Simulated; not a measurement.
# Pt4As12, r2SCAN: a self-consistent calculation at fixed positions

Program: an electronic-structure code (development build), plane waves with its own PAW datasets. The cell is a known structure type with other elements put in, then strained and with its atoms displaced. It was generated, and needn't be a real material.

## Input

Lengths are in Å, energies in eV and positions fractional. Keys for the starting density, mixing and convergence are left out.

```yaml
crystal:
  lattice:
    - [-4.058179, 4.260732, 4.459914]
    - [4.157644, -3.87164, 4.170287]
    - [4.052317, 3.865779, -4.070822]
  atoms:
    - { symbol: Pt, position: [0.504208, 0.507229, 0.506606] }
    - { symbol: Pt, position: [0.98787, 0.004139, 0.500528] }
    - { symbol: Pt, position: [0.512125, 0.01402, 0.99014] }
    - { symbol: Pt, position: [0.992495, 0.484171, 0.99154] }
    - { symbol: As, position: [0.492922, 0.149712, 0.369136] }
    - { symbol: As, position: [0.815876, 0.142535, 0.655358] }
    - { symbol: As, position: [0.504756, 0.843313, 0.64682] }
    - { symbol: As, position: [0.199276, 0.853045, 0.364708] }
    - { symbol: As, position: [0.3519, 0.483376, 0.125705] }
    - { symbol: As, position: [0.653007, 0.789699, 0.130735] }
    - { symbol: As, position: [0.646772, 0.502251, 0.855393] }
    - { symbol: As, position: [0.355019, 0.21556, 0.859523] }
    - { symbol: As, position: [0.142285, 0.345831, 0.492439] }
    - { symbol: As, position: [0.154083, 0.649912, 0.800466] }
    - { symbol: As, position: [0.861, 0.667793, 0.504053] }
    - { symbol: As, position: [0.854997, 0.328178, 0.199811] }
kpoints:
  mp_grid: { grid: [3, 3, 3], shift: [0.0, 0.0, 0.5] }
magnetization:
  spin_polarized: false
scf:
  occupations: { method: fermi_dirac }
  lower_state_search: "off"
hamiltonian:
  pseudopotentials: { kind: paw }
  xc: r2scan
basis:
  ecutwfc: 500
```

## Result

- Free energy: -108522.0990 eV per cell, -6782.6312 eV per atom (its zero depends on the PAW datasets)
- Energy extrapolated to zero smearing: -108521.9880 eV per cell
- Valence electrons: 252
- k-points at the start of the run: 14
- Spin: not polarised

Electrons near each atom are the smooth valence density's integral over a sphere (radii in Å: Pt 1.40, As 1.40). The spheres may overlap, only waves up to 11 Å⁻¹ are summed, and the values aren't ionic charges.

| Atom | Electrons |
|---|---|
| Pt 1 | 17.64 |
| Pt 2 | 17.76 |
| Pt 3 | 17.61 |
| Pt 4 | 17.47 |
| As 5 | 14.30 |
| As 6 | 14.67 |
| As 7 | 14.65 |
| As 8 | 14.31 |
| As 9 | 14.53 |
| As 10 | 14.49 |
| As 11 | 14.62 |
| As 12 | 14.68 |
| As 13 | 14.47 |
| As 14 | 14.29 |
| As 15 | 14.36 |
| As 16 | 14.47 |

Long-wave Fourier components of the smooth valence density, as its integral over the cell times exp(-iG·r), in electrons:

| h k l | d, Å | Re | Im |
|---|---|---|---|
| 1 0 0 | 6.190 | -16.4 | 2.64 |
| 0 1 0 | 6.010 | -17.1 | -3.75 |
| 1 0 -1 | 5.869 | -20.7 | 4.21 |
| 1 -1 0 | 5.774 | -11.6 | 5.53 |
| 0 0 1 | 5.757 | -16.4 | 5.60 |
| 0 1 -1 | 5.641 | -19.4 | -2.94 |
| 1 1 -1 | 4.300 | -34.9 | 0.89 |
| 1 -1 -1 | 4.104 | -31.3 | 1.88 |
| 1 -1 1 | 4.050 | -34.5 | 0.68 |
| 1 1 0 | 3.590 | -13.9 | 1.80 |
| 2 0 -1 | 3.534 | -19.2 | -4.42 |
| 1 0 1 | 3.461 | -18.2 | -0.60 |
| 0 1 1 | 3.444 | -22.4 | -5.60 |
| 2 -1 0 | 3.441 | -21.0 | 6.52 |

This state isn't known to be the ground state.
